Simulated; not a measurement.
# C4O4, r2SCAN: a self-consistent calculation at fixed positions

Program: an electronic-structure code (development build), plane waves with its own PAW datasets. The cell is strained, with displaced atoms. It was generated, and needn't be a real material.

## Input

Lengths are in Å, energies in eV and positions fractional. Keys for the starting density, mixing and convergence are left out.

```yaml
crystal:
  lattice:
    - [5.673486, 0.01343788, 0.00199509]
    - [0.01343788, 5.6340001, -0.0059505]
    - [0.00199509, -0.0059505, 5.64926885]
  atoms:
    - { symbol: C, position: [0.95561605, 0.95829065, 0.95100245] }
    - { symbol: C, position: [0.5407867, 0.04410706, 0.45760736] }
    - { symbol: C, position: [0.45868018, 0.55021596, 0.04214839] }
    - { symbol: C, position: [0.0491823, 0.44846382, 0.53935709] }
    - { symbol: O, position: [0.06301556, 0.07093318, 0.06407248] }
    - { symbol: O, position: [0.43625152, 0.92726713, 0.56412839] }
    - { symbol: O, position: [0.56482446, 0.43367714, 0.92818699] }
    - { symbol: O, position: [0.93771301, 0.5711978, 0.43102709] }
kpoints:
  mp_grid: { grid: [3, 3, 3], shift: [0.0, 0.0, 0.0] }
magnetization:
  spin_polarized: false
scf:
  occupations: { method: fermi_dirac, width: 0.1147 }
  lower_state_search: "off"
hamiltonian:
  pseudopotentials: { kind: paw }
  xc: r2scan
basis:
  ecutwfc: 500
```

## Result

- Free energy: -3273.1400 eV per cell, -409.1425 eV per atom (its zero depends on the PAW datasets)
- Energy extrapolated to zero smearing: -3273.1400 eV per cell
- Valence electrons: 40
- k-points at the start of the run: 14
- Spin: not polarised

Electrons near each atom are the smooth valence density's integral over a sphere (radii in Å: C 1.06, O 0.95). The spheres may overlap, only waves up to 11 Å⁻¹ are summed, and the values aren't ionic charges.

| Atom | Electrons |
|---|---|
| C 1 | 4.98 |
| C 2 | 5.07 |
| C 3 | 4.93 |
| C 4 | 4.80 |
| O 5 | 6.10 |
| O 6 | 6.13 |
| O 7 | 6.08 |
| O 8 | 6.04 |

Long-wave Fourier components of the smooth valence density, as its integral over the cell times exp(-iG·r), in electrons:

| h k l | d, Å | Re | Im |
|---|---|---|---|
| 1 0 0 | 5.673 | -0.04 | -0.08 |
| 0 0 1 | 5.649 | -0.11 | 0.15 |
| 0 1 0 | 5.634 | 0.03 | 0.13 |
| 1 1 0 | 4.007 | 0.06 | -4.37 |
| 1 0 1 | 4.005 | 0.06 | -4.28 |
| 1 0 -1 | 4.002 | 0.24 | 4.76 |
| 0 1 -1 | 3.993 | -0.13 | -4.57 |
| 1 -1 0 | 3.988 | 0.16 | -3.58 |
| 0 1 1 | 3.985 | 0.07 | -4.46 |
| 1 1 -1 | 3.270 | 22.1 | -1.59 |
| 1 1 1 | 3.267 | 22.1 | 1.08 |
| 1 -1 1 | 3.261 | 22.0 | -0.37 |
| 1 -1 -1 | 3.255 | 22.0 | 0.42 |
| 2 0 0 | 2.837 | 18.4 | -0.15 |

This state isn't known to be the ground state.
